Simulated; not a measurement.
# PbOSr3, BLYP: a self-consistent calculation at fixed positions

Program: an electronic-structure code (development build), plane waves with its own PAW datasets. The cell matches entry 1525463 of the Crystallography Open Database, at 1.000 times its volume per atom.

## Input

Lengths are in Å, energies in eV and positions fractional. Keys for the starting density, mixing and convergence are left out.

```yaml
crystal:
  lattice:
    - [5.150909, 0.0, 0.0]
    - [0.0, 5.150909, 0.0]
    - [0.0, 0.0, 5.150909]
  atoms:
    - { symbol: Pb, position: [0.0, 0.0, 0.0] }
    - { symbol: O, position: [0.5, 0.5, 0.5] }
    - { symbol: Sr, position: [0.0, 0.5, 0.5] }
    - { symbol: Sr, position: [0.5, 0.0, 0.5] }
    - { symbol: Sr, position: [0.5, 0.5, 0.0] }
kpoints:
  mp_grid: { grid: [4, 4, 4], shift: [0.0, 0.0, 0.0] }
magnetization:
  spin_polarized: false
scf:
  occupations: { method: fermi_dirac }
  lower_state_search: "off"
hamiltonian:
  pseudopotentials: { kind: paw }
  xc: blyp
basis:
  ecutwfc: 420
```

## Result

- Free energy: -23178.9325 eV per cell, -4635.7865 eV per atom (its zero depends on the PAW datasets)
- Energy extrapolated to zero smearing: -23178.9258 eV per cell
- Valence electrons: 50
- k-points at the start of the run: 10
- Spin: not polarised

Electrons near each atom are the smooth valence density's integral over a sphere (radii in Å: Pb 1.40, O 0.95, Sr 1.40). The spheres may overlap, only waves up to 11 Å⁻¹ are summed, and the values aren't ionic charges.

| Atom | Electrons |
|---|---|
| Pb 1 | 12.20 |
| O 2 | 5.64 |
| Sr 3 | 8.09 |
| Sr 4 | 8.09 |
| Sr 5 | 8.09 |

Long-wave Fourier components of the smooth valence density, as its integral over the cell times exp(-iG·r), in electrons:

| h k l | d, Å | Re | Im |
|---|---|---|---|
| 0 0 1 | 5.151 | -1.55 | 0.00 |
| 0 1 0 | 5.151 | -1.55 | 0.00 |
| 1 0 0 | 5.151 | -1.55 | 0.00 |
| 0 1 1 | 3.642 | 8.49 | 0.00 |
| 0 1 -1 | 3.642 | 8.49 | 0.00 |
| 1 0 1 | 3.642 | 8.49 | 0.00 |
| 1 0 -1 | 3.642 | 8.49 | 0.00 |
| 1 1 0 | 3.642 | 8.49 | 0.00 |
| 1 -1 0 | 3.642 | 8.49 | 0.00 |
| 1 1 1 | 2.974 | 16.5 | 0.00 |
| 1 1 -1 | 2.974 | 16.5 | 0.00 |
| 1 -1 1 | 2.974 | 16.5 | 0.00 |
| 1 -1 -1 | 2.974 | 16.5 | 0.00 |
| 0 0 2 | 2.575 | 21.7 | 0.00 |

This state isn't known to be the ground state.
